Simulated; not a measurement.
# As4Th2, PBE: a self-consistent calculation at fixed positions

Program: an electronic-structure code (development build), plane waves with its own PAW datasets. The cell is strained, with displaced atoms. It was generated, and needn't be a real material.

## Input

Lengths are in Å, energies in eV and positions fractional. Keys for the starting density, mixing and convergence are left out.

```yaml
crystal:
  lattice:
    - [4.079638, -0.026214, 0.023239]
    - [-0.026214, 3.945386, -0.039733]
    - [0.048769, -0.083386, 8.498458]
  atoms:
    - { symbol: As, position: [0.004511, 0.007088, 0.993063] }
    - { symbol: As, position: [0.492859, 0.491102, 0.007734] }
    - { symbol: As, position: [0.484266, 0.007719, 0.637636] }
    - { symbol: As, position: [0.019992, 0.495693, 0.357083] }
    - { symbol: Th, position: [0.508283, 0.003385, 0.284334] }
    - { symbol: Th, position: [0.987463, 0.498964, 0.721518] }
kpoints:
  mp_grid: { grid: [5, 5, 2], shift: [0.5, 0.5, 0.0] }
magnetization:
  spin_polarized: false
scf:
  occupations: { method: fermi_dirac }
  lower_state_search: "off"
hamiltonian:
  pseudopotentials: { kind: paw }
  xc: pbe
basis:
  ecutwfc: 420
```

## Result

- Free energy: -45897.9155 eV per cell, -7649.6526 eV per atom (its zero depends on the PAW datasets)
- Energy extrapolated to zero smearing: -45897.8853 eV per cell
- Valence electrons: 84
- k-points at the start of the run: 26
- Spin: not polarised

Electrons near each atom are the smooth valence density's integral over a sphere (radii in Å: As 1.40, Th 1.40). The spheres may overlap, only waves up to 11 Å⁻¹ are summed, and the values aren't ionic charges.

| Atom | Electrons |
|---|---|
| As 1 | 14.03 |
| As 2 | 14.03 |
| As 3 | 14.31 |
| As 4 | 14.32 |
| Th 5 | 8.62 |
| Th 6 | 8.61 |

Long-wave Fourier components of the smooth valence density, as its integral over the cell times exp(-iG·r), in electrons:

| h k l | d, Å | Re | Im |
|---|---|---|---|
| 0 0 1 | 8.497 | 6.18 | -0.30 |
| 0 0 2 | 4.248 | 7.19 | 0.18 |
| 1 0 0 | 4.079 | -0.04 | -2.73 |
| 0 1 0 | 3.945 | 0.00 | -2.24 |
| 1 0 1 | 3.694 | 0.10 | -5.12 |
| 1 0 -1 | 3.661 | 0.94 | 6.53 |
| 0 1 -1 | 3.605 | -0.56 | -8.64 |
| 0 1 1 | 3.551 | -0.37 | 7.67 |
| 1 0 2 | 2.959 | -0.47 | 17.9 |
| 1 0 -2 | 2.926 | -0.97 | -19.2 |
| 0 1 -2 | 2.920 | 0.97 | 14.2 |
| 0 1 2 | 2.863 | 0.54 | -15.5 |
| 1 -1 0 | 2.854 | -6.66 | -0.04 |
| 0 0 3 | 2.832 | 39.8 | 0.51 |

This state isn't known to be the ground state.
